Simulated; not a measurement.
# K2NaAlF6, r2SCAN: a self-consistent calculation at fixed positions

Program: an electronic-structure code (development build), plane waves with its own PAW datasets. The cell is strained, with displaced atoms. It was generated, and needn't be a real material.

## Input

Lengths are in Å, energies in eV and positions fractional. Keys for the starting density, mixing and convergence are left out.

```yaml
crystal:
  lattice:
    - [0.045279, 4.069917, 4.08554]
    - [4.011459, 0.047013, 4.083806]
    - [4.018214, 4.074939, 0.040257]
  atoms:
    - { symbol: K, position: [0.237671, 0.292601, 0.224525] }
    - { symbol: K, position: [0.735847, 0.756231, 0.765197] }
    - { symbol: Na, position: [0.501291, 0.498671, 0.506378] }
    - { symbol: Al, position: [0.986966, 0.997369, 0.001376] }
    - { symbol: F, position: [0.775325, 0.211934, 0.251487] }
    - { symbol: F, position: [0.215001, 0.810178, 0.222888] }
    - { symbol: F, position: [0.227871, 0.790393, 0.768329] }
    - { symbol: F, position: [0.784555, 0.211174, 0.763499] }
    - { symbol: F, position: [0.217188, 0.232418, 0.784136] }
    - { symbol: F, position: [0.7867, 0.777501, 0.222195] }
kpoints:
  mp_grid: { grid: [4, 4, 4], shift: [0.5, 0.0, 0.5] }
magnetization:
  spin_polarized: false
scf:
  occupations: { method: fermi_dirac }
  lower_state_search: "off"
hamiltonian:
  pseudopotentials: { kind: paw }
  xc: r2scan
basis:
  ecutwfc: 500
```

## Result

- Free energy: -9989.4266 eV per cell, -998.9427 eV per atom (its zero depends on the PAW datasets)
- Energy extrapolated to zero smearing: -9989.4266 eV per cell
- Valence electrons: 72
- k-points at the start of the run: 32
- Spin: not polarised

Electrons near each atom are the smooth valence density's integral over a sphere (radii in Å: K 1.40, Na 1.40, Al 1.40, F 0.96). The spheres may overlap, only waves up to 11 Å⁻¹ are summed, and the values aren't ionic charges.

| Atom | Electrons |
|---|---|
| K 1 | 7.84 |
| K 2 | 7.84 |
| Na 3 | 8.55 |
| Al 4 | 4.88 |
| F 5 | 6.79 |
| F 6 | 6.80 |
| F 7 | 6.82 |
| F 8 | 6.81 |
| F 9 | 6.78 |
| F 10 | 6.83 |

Long-wave Fourier components of the smooth valence density, as the integral over the cell of the density times exp(-iG·r), in electrons:

| h k l | d, Å | Re | Im |
|---|---|---|---|
| 1 1 1 | 4.710 | -2.00 | 0.04 |
| 0 0 1 | 4.648 | 0.13 | 0.33 |
| 1 0 0 | 4.640 | 1.03 | 0.05 |
| 0 1 0 | 4.638 | 1.01 | -0.18 |
| 1 1 0 | 4.064 | 9.09 | 0.46 |
| 1 0 1 | 4.048 | 9.11 | -3.55 |
| 0 1 1 | 3.992 | 8.70 | 1.19 |
| 2 1 1 | 2.883 | 6.85 | 0.21 |
| 1 2 1 | 2.861 | 6.43 | -1.07 |
| 1 1 2 | 2.861 | 6.00 | -0.15 |
| 0 1 -1 | 2.854 | 6.69 | 0.39 |
| 1 0 -1 | 2.834 | 6.61 | -0.35 |
| 1 -1 0 | 2.824 | 7.56 | 1.72 |
| 2 2 1 | 2.462 | -9.98 | 0.73 |

This state isn't known to be the ground state.
